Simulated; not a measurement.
# KAgF6, r2SCAN0: a self-consistent calculation at fixed positions

Program: an electronic-structure code (development build), plane waves with its own PAW datasets. The cell is a known structure type with other elements put in, then strained and with its atoms displaced. It was generated, and needn't be a real material.

## Input

Lengths are in Å, energies in eV and positions fractional. Keys for the starting density, mixing and convergence are left out.

```yaml
crystal:
  lattice:
    - [3.746458, 2.048204, 2.343835]
    - [-3.85196, 2.151017, 2.414761]
    - [0.036288, -4.361755, 2.52354]
  atoms:
    - { symbol: K, position: [0.512166, 0.468693, 0.511449] }
    - { symbol: Ag, position: [0.961104, 0.965589, 0.966577] }
    - { symbol: F, position: [0.263239, 0.279278, 0.912059] }
    - { symbol: F, position: [0.943736, 0.248581, 0.329729] }
    - { symbol: F, position: [0.275535, 0.954212, 0.188187] }
    - { symbol: F, position: [0.096975, 0.736379, 0.793911] }
    - { symbol: F, position: [0.760711, 0.715505, 0.06398] }
    - { symbol: F, position: [0.734194, 0.103425, 0.75448] }
kpoints:
  mp_grid: { grid: [2, 2, 2], shift: [0, 0, 0] }
magnetization:
  spin_polarized: false
scf:
  occupations: { method: gaussian, width: 0.1442 }
hamiltonian:
  pseudopotentials: { kind: paw }
  xc: r2scan0
basis:
  ecutwfc: 500
```

## Result

The hybrid ran on the mesh above. Its free energy and density were then corrected to a 4×4×4 mesh, by adding the change that an r2SCAN run showed between the two meshes.

- Free energy: -13989.8763 eV per cell, -1748.7345 eV per atom (its zero depends on the PAW datasets)
- Valence electrons: 70
- k-points at the start of the run: 8
- Spin: not polarised

Electrons near each atom are the smooth valence density's integral over a sphere (radii in Å: K 1.40, Ag 1.40, F 0.96). The spheres may overlap, only waves up to 11 Å⁻¹ are summed, and the values aren't ionic charges.

| Atom | Electrons |
|---|---|
| K 1 | 7.81 |
| Ag 2 | 20.95 |
| F 3 | 6.68 |
| F 4 | 6.65 |
| F 5 | 6.75 |
| F 6 | 6.92 |
| F 7 | 6.96 |
| F 8 | 6.81 |

Long-wave Fourier components of the smooth valence density, as its integral over the cell times exp(-iG·r), in electrons:

| h k l | d, Å | Re | Im |
|---|---|---|---|
| 0 0 1 | 4.940 | 21.0 | 5.52 |
| 0 1 0 | 4.885 | 16.6 | -0.44 |
| 1 0 0 | 4.742 | 17.6 | 2.75 |
| 1 -1 0 | 3.798 | 18.9 | -2.19 |
| 0 1 -1 | 3.790 | 20.2 | 8.25 |
| 1 0 -1 | 3.700 | 18.7 | -2.77 |
| 0 1 1 | 3.225 | 16.5 | 9.98 |
| 1 0 1 | 3.197 | 14.1 | 0.93 |
| 1 1 0 | 3.110 | 13.8 | 5.57 |
| 1 -1 1 | 3.022 | 14.6 | -4.15 |
| 1 -1 -1 | 2.999 | 16.2 | -5.12 |
| 1 1 -1 | 2.902 | 16.9 | 1.96 |
| 0 0 2 | 2.470 | 4.07 | 8.06 |
| 0 2 0 | 2.443 | 0.03 | 2.70 |

This state isn't known to be the ground state.
